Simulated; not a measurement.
# U2N2, r2SCAN: a self-consistent calculation at fixed positions

Program: an electronic-structure code (development build), plane waves with its own PAW datasets. The cell is a known structure type with other elements put in, at an estimated volume. It was generated, and needn't be a real material.

## Input

Lengths are in Å, energies in eV and positions fractional. Keys for the starting density, mixing and convergence are left out.

```yaml
crystal:
  lattice:
    - [2.5415429, 2.5415429, 0.0]
    - [-2.5415429, 2.5415429, 0.0]
    - [0.0, 0.0, 5.0830858]
  atoms:
    - { symbol: U, position: [0.0, 0.0, 0.0], spin: 3.0 }
    - { symbol: U, position: [0.5, 0.5, 0.5], spin: 3.0 }
    - { symbol: "N", position: [0.0, 0.0, 0.5] }
    - { symbol: "N", position: [0.5, 0.5, 0.0] }
kpoints:
  mp_grid: { grid: [5, 5, 4], shift: [0.5, 0.5, 0.5] }
magnetization:
  spin_polarized: true
scf:
  occupations: { method: fermi_dirac, width: 0.0255 }
hamiltonian:
  pseudopotentials: { kind: paw }
  xc: r2scan
basis:
  ecutwfc: 500
```

## Result

- Free energy: -28973.4767 eV per cell, -7243.3692 eV per atom (its zero depends on the PAW datasets)
- Energy extrapolated to zero smearing: -28973.4744 eV per cell
- Valence electrons: 38
- k-points at the start of the run: 50 (the crystal's symmetry wasn't imposed)
- Spin: collinear
- Total spin moment of the cell: about 5.1 μB

Electrons near each atom are the smooth valence density's integral over a sphere (radii in Å: U 1.40, N 1.02). The spheres may overlap, only waves up to 11 Å⁻¹ are summed, and the values aren't ionic charges. The spin moments are the program's own, from other spheres that don't overlap.

| Atom | Electrons | Spin moment, μB |
|---|---|---|
| U 1 | 10.93 | 2.04 |
| U 2 | 10.93 | 2.04 |
| N 3 | 4.85 | -0.15 |
| N 4 | 4.85 | -0.15 |

Long-wave Fourier components of the smooth valence density, as the integral over the cell of the density times exp(-iG·r), in electrons:

| h k l | d, Å | Re | Im |
|---|---|---|---|
| 0 1 1 | 2.935 | 3.76 | 0.00 |
| 0 1 -1 | 2.935 | 3.76 | 0.00 |
| 1 0 1 | 2.935 | 3.76 | 0.00 |
| 1 0 -1 | 2.935 | 3.76 | 0.00 |
| 0 0 2 | 2.542 | 13.9 | 0.00 |
| 1 1 0 | 2.542 | 14.0 | 0.00 |
| 1 -1 0 | 2.542 | 13.9 | 0.00 |
| 0 2 0 | 1.797 | 5.80 | 0.00 |
| 1 1 2 | 1.797 | 5.80 | 0.00 |
| 1 1 -2 | 1.797 | 5.80 | 0.00 |
| 1 -1 2 | 1.797 | 5.79 | 0.00 |
| 1 -1 -2 | 1.797 | 5.80 | 0.00 |
| 2 0 0 | 1.797 | 5.80 | 0.00 |
| 0 1 3 | 1.533 | -1.27 | 0.00 |

This state isn't known to be the ground state. An open f shell has many self-consistent states, and a run often ends in a higher one.
